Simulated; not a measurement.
# Pd2NdSi2, PBEsol: a self-consistent calculation at fixed positions

Program: an electronic-structure code (development build), plane waves with its own PAW datasets. The cell is strained, with displaced atoms. It was generated, and needn't be a real material.

## Input

Lengths are in Å, energies in eV and positions fractional. Keys for the starting density, mixing and convergence are left out.

```yaml
crystal:
  lattice:
    - [-0.001122, 4.141081, 0.001742]
    - [4.150967, -0.001122, -0.015254]
    - [2.092871, 2.06793, -4.893781]
  atoms:
    - { symbol: Pd, position: [0.719239, 0.287626, 0.492057], spin: 1, spin_axis: [0.36652, 0.36215, -0.85704] }
    - { symbol: Pd, position: [0.247429, 0.740866, 0.485839], spin: -1, spin_axis: [0.36652, 0.36215, -0.85704] }
    - { symbol: Nd, position: [0.895374, 0.04583, 0.009259], spin: 3, spin_axis: [0.36652, 0.36215, -0.85704] }
    - { symbol: Si, position: [0.430847, 0.331521, 0.245635] }
    - { symbol: Si, position: [0.600375, 0.579901, 0.751848] }
kpoints:
  mp_grid: { grid: [5, 5, 4], shift: [0.0, 0.5, 0.0] }
magnetization:
  noncollinear: true
  spin_orbit: false
scf:
  occupations: { method: fermi_dirac }
hamiltonian:
  pseudopotentials: { kind: paw }
  xc: pbesol
basis:
  ecutwfc: 420
```

## Result

- Free energy: -22294.4174 eV per cell, -4458.8835 eV per atom (its zero depends on the PAW datasets)
- Energy extrapolated to zero smearing: -22294.2953 eV per cell
- Valence electrons: 58
- k-points at the start of the run: 51
- Spin: spinor wavefunctions
- Total spin moment of the cell: about (1.2, 1.2, -2.8) μB

Electrons near each atom are the smooth valence density's integral over a sphere (radii in Å: Pd 1.40, Nd 1.40, Si 1.40). The spheres may overlap, only waves up to 11 Å⁻¹ are summed, and the values aren't ionic charges. The spin moments are the program's own, under a smooth weight round each atom that overlaps its neighbours', so an atom can show some of a neighbour's spin and they needn't add up to the total.

| Atom | Electrons | Spin moment (x, y, z), μB |
|---|---|---|
| Pd 1 | 17.82 | 0.00, 0.00, -0.01 |
| Pd 2 | 17.69 | 0.00, 0.00, -0.01 |
| Nd 3 | 11.76 | 1.07, 1.06, -2.50 |
| Si 4 | 4.23 | 0.01, 0.01, -0.02 |
| Si 5 | 3.92 | 0.00, 0.00, -0.01 |

Long-wave Fourier components of the smooth valence density, as its integral over the cell times exp(-iG·r), in electrons:

| h k l | d, Å | Re | Im |
|---|---|---|---|
| 0 0 1 | 4.887 | -19.8 | -2.71 |
| 0 1 1 | 3.831 | 10.0 | -3.82 |
| 1 0 0 | 3.814 | 1.11 | 5.33 |
| 1 0 1 | 3.812 | 6.96 | 5.37 |
| 0 1 0 | 3.811 | 1.65 | -2.84 |
| 1 -1 0 | 2.932 | -16.4 | -0.01 |
| 1 1 1 | 2.931 | -14.7 | 0.40 |
| 0 1 2 | 2.572 | 1.84 | -2.01 |
| 1 0 -1 | 2.562 | 6.66 | 3.43 |
| 1 0 2 | 2.559 | 4.47 | 2.36 |
| 0 1 -1 | 2.554 | 8.32 | -1.37 |
| 1 -1 -1 | 2.521 | 21.9 | 6.52 |
| 1 1 2 | 2.519 | 24.1 | 4.22 |
| 1 1 0 | 2.508 | 24.7 | 2.16 |

This state isn't known to be the ground state. An open f shell has many self-consistent states, and a run often ends in a higher one.
